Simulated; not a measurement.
# Rh4Nb4, PBE: a self-consistent calculation at fixed positions

Program: an electronic-structure code (development build), plane waves with its own PAW datasets. The cell is strained, with displaced atoms. It was generated, and needn't be a real material.

## Input

Lengths are in Å, energies in eV and positions fractional. Keys for the starting density, mixing and convergence are left out.

```yaml
crystal:
  lattice:
    - [5.667026, -0.008735, -0.008745]
    - [-0.008735, 5.705507, 0.030342]
    - [-0.00586, 0.020333, 3.751263]
  atoms:
    - { symbol: Rh, position: [0.270189, 0.242028, 0.502721] }
    - { symbol: Rh, position: [0.239009, 0.759074, 0.506702] }
    - { symbol: Rh, position: [0.751709, 0.243319, 0.512184] }
    - { symbol: Rh, position: [0.762745, 0.753981, 0.487563] }
    - { symbol: Nb, position: [0.021305, 0.995, 0.990424] }
    - { symbol: Nb, position: [0.006931, 0.503466, 0.997697] }
    - { symbol: Nb, position: [0.501561, 0.000994, 0.003793] }
    - { symbol: Nb, position: [0.506968, 0.507542, 0.982433] }
kpoints:
  mp_grid: { grid: [3, 3, 5], shift: [0.0, 0.0, 0.0] }
magnetization:
  spin_polarized: false
scf:
  occupations: { method: fermi_dirac }
  lower_state_search: "off"
hamiltonian:
  pseudopotentials: { kind: paw }
  xc: pbe
basis:
  ecutwfc: 420
```

## Result

- Free energy: -43823.5233 eV per cell, -5477.9404 eV per atom (its zero depends on the PAW datasets)
- Energy extrapolated to zero smearing: -43823.3933 eV per cell
- Valence electrons: 120
- k-points at the start of the run: 23
- Spin: not polarised

Electrons near each atom are the smooth valence density's integral over a sphere (radii in Å: Rh 1.40, Nb 1.40). The spheres may overlap, only waves up to 11 Å⁻¹ are summed, and the values aren't ionic charges.

| Atom | Electrons |
|---|---|
| Rh 1 | 16.57 |
| Rh 2 | 16.63 |
| Rh 3 | 16.51 |
| Rh 4 | 16.55 |
| Nb 5 | 11.66 |
| Nb 6 | 11.56 |
| Nb 7 | 11.63 |
| Nb 8 | 11.54 |

Long-wave Fourier components of the smooth valence density, as its integral over the cell times exp(-iG·r), in electrons:

| h k l | d, Å | Re | Im |
|---|---|---|---|
| 0 1 0 | 5.705 | 2.60 | 1.01 |
| 1 0 0 | 5.667 | 0.40 | -1.21 |
| 1 -1 0 | 4.027 | -0.22 | -5.19 |
| 1 1 0 | 4.014 | 0.04 | 1.93 |
| 0 0 1 | 3.751 | -16.4 | 2.10 |
| 0 1 1 | 3.150 | -0.49 | 0.12 |
| 1 0 -1 | 3.132 | -1.10 | -0.79 |
| 1 0 1 | 3.123 | 0.31 | -1.06 |
| 0 1 -1 | 3.119 | -3.26 | 1.27 |
| 0 2 0 | 2.853 | -15.3 | -0.78 |
| 2 0 0 | 2.833 | -15.1 | 0.08 |
| 1 -1 -1 | 2.758 | -0.12 | 2.85 |
| 1 1 1 | 2.748 | -0.02 | -0.01 |
| 1 1 -1 | 2.733 | -0.30 | -5.77 |

This state isn't known to be the ground state.
